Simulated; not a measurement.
# Cr5Sr2O9, a composed functional: a self-consistent calculation at fixed positions

Program: an electronic-structure code (development build), plane waves with its own PAW datasets. The cell is a known structure type with other elements put in, then strained and with its atoms displaced. It was generated, and needn't be a real material.

## Input

Lengths are in Å, energies in eV and positions fractional. Keys for the starting density, mixing and convergence are left out.

```yaml
crystal:
  lattice:
    - [3.940684, 0.03237, 0.009969]
    - [0.03237, 3.979251, -0.033286]
    - [0.028987, -0.096792, 11.589984]
  atoms:
    - { symbol: Cr, position: [0.007234, 0.491239, 0.502104] }
    - { symbol: Cr, position: [0.502432, 0.010789, 0.493161] }
    - { symbol: Cr, position: [0.498651, 0.487114, 0.329698] }
    - { symbol: Cr, position: [0.505615, 0.492983, 0.668215] }
    - { symbol: Cr, position: [0.465023, 0.502268, 0.992575] }
    - { symbol: Sr, position: [0.976253, 0.009142, 0.165393] }
    - { symbol: Sr, position: [0.991165, 0.002296, 0.82937] }
    - { symbol: O, position: [0.521864, 0.994706, 0.997018] }
    - { symbol: O, position: [0.00627, 0.507035, 0.99993] }
    - { symbol: O, position: [0.507851, 0.489857, 0.154678] }
    - { symbol: O, position: [0.513955, 0.509586, 0.832198] }
    - { symbol: O, position: [0.513052, 0.009835, 0.329443] }
    - { symbol: O, position: [0.008048, 0.493988, 0.330528] }
    - { symbol: O, position: [0.484935, 0.995719, 0.672688] }
    - { symbol: O, position: [0.011839, 0.489371, 0.678746] }
    - { symbol: O, position: [0.994145, 0.005345, 0.501531] }
kpoints:
  mp_grid: { grid: [5, 5, 2], shift: [0.0, 0.0, 0.5] }
magnetization:
  spin_polarized: false
scf:
  occupations: { method: fermi_dirac, width: 0.0137 }
  lower_state_search: "off"
hamiltonian:
  pseudopotentials: { kind: paw }
  xc: { exchange: r2scan, correlation: pbe }
basis:
  ecutwfc: 500
```

## Result

- Free energy: -29147.5465 eV per cell, -1821.7217 eV per atom (its zero depends on the PAW datasets)
- Energy extrapolated to zero smearing: -29147.5420 eV per cell
- Valence electrons: 144
- k-points at the start of the run: 25
- Spin: not polarised

Electrons near each atom are the smooth valence density's integral over a sphere (radii in Å: Cr 1.40, Sr 1.40, O 0.95). The spheres may overlap, only waves up to 11 Å⁻¹ are summed, and the values aren't ionic charges.

| Atom | Electrons |
|---|---|
| Cr 1 | 13.84 |
| Cr 2 | 13.97 |
| Cr 3 | 14.00 |
| Cr 4 | 14.09 |
| Cr 5 | 14.47 |
| Sr 6 | 8.01 |
| Sr 7 | 8.03 |
| O 8 | 5.70 |
| O 9 | 5.72 |
| O 10 | 5.72 |
| O 11 | 5.76 |
| O 12 | 5.77 |
| O 13 | 5.75 |
| O 14 | 5.72 |
| O 15 | 5.74 |
| O 16 | 5.78 |

Long-wave Fourier components of the smooth valence density, as its integral over the cell times exp(-iG·r), in electrons:

| h k l | d, Å | Re | Im |
|---|---|---|---|
| 0 0 1 | 11.589 | -16.3 | 0.92 |
| 0 0 2 | 5.794 | 15.1 | 1.57 |
| 0 1 0 | 3.978 | -25.2 | -3.51 |
| 1 0 0 | 3.940 | -25.0 | -0.44 |
| 0 0 3 | 3.863 | 13.6 | -1.58 |
| 0 1 -1 | 3.782 | -3.33 | 3.82 |
| 0 1 1 | 3.744 | -6.10 | 1.71 |
| 1 0 1 | 3.736 | -3.39 | -0.30 |
| 1 0 -1 | 3.725 | -5.16 | -0.74 |
| 0 1 -2 | 3.306 | 4.37 | -0.05 |
| 1 0 2 | 3.266 | 4.12 | -3.99 |
| 0 1 2 | 3.254 | 4.07 | 0.64 |
| 1 0 -2 | 3.250 | 4.02 | -0.70 |
| 0 0 4 | 2.897 | 16.2 | 2.01 |

This state isn't known to be the ground state.
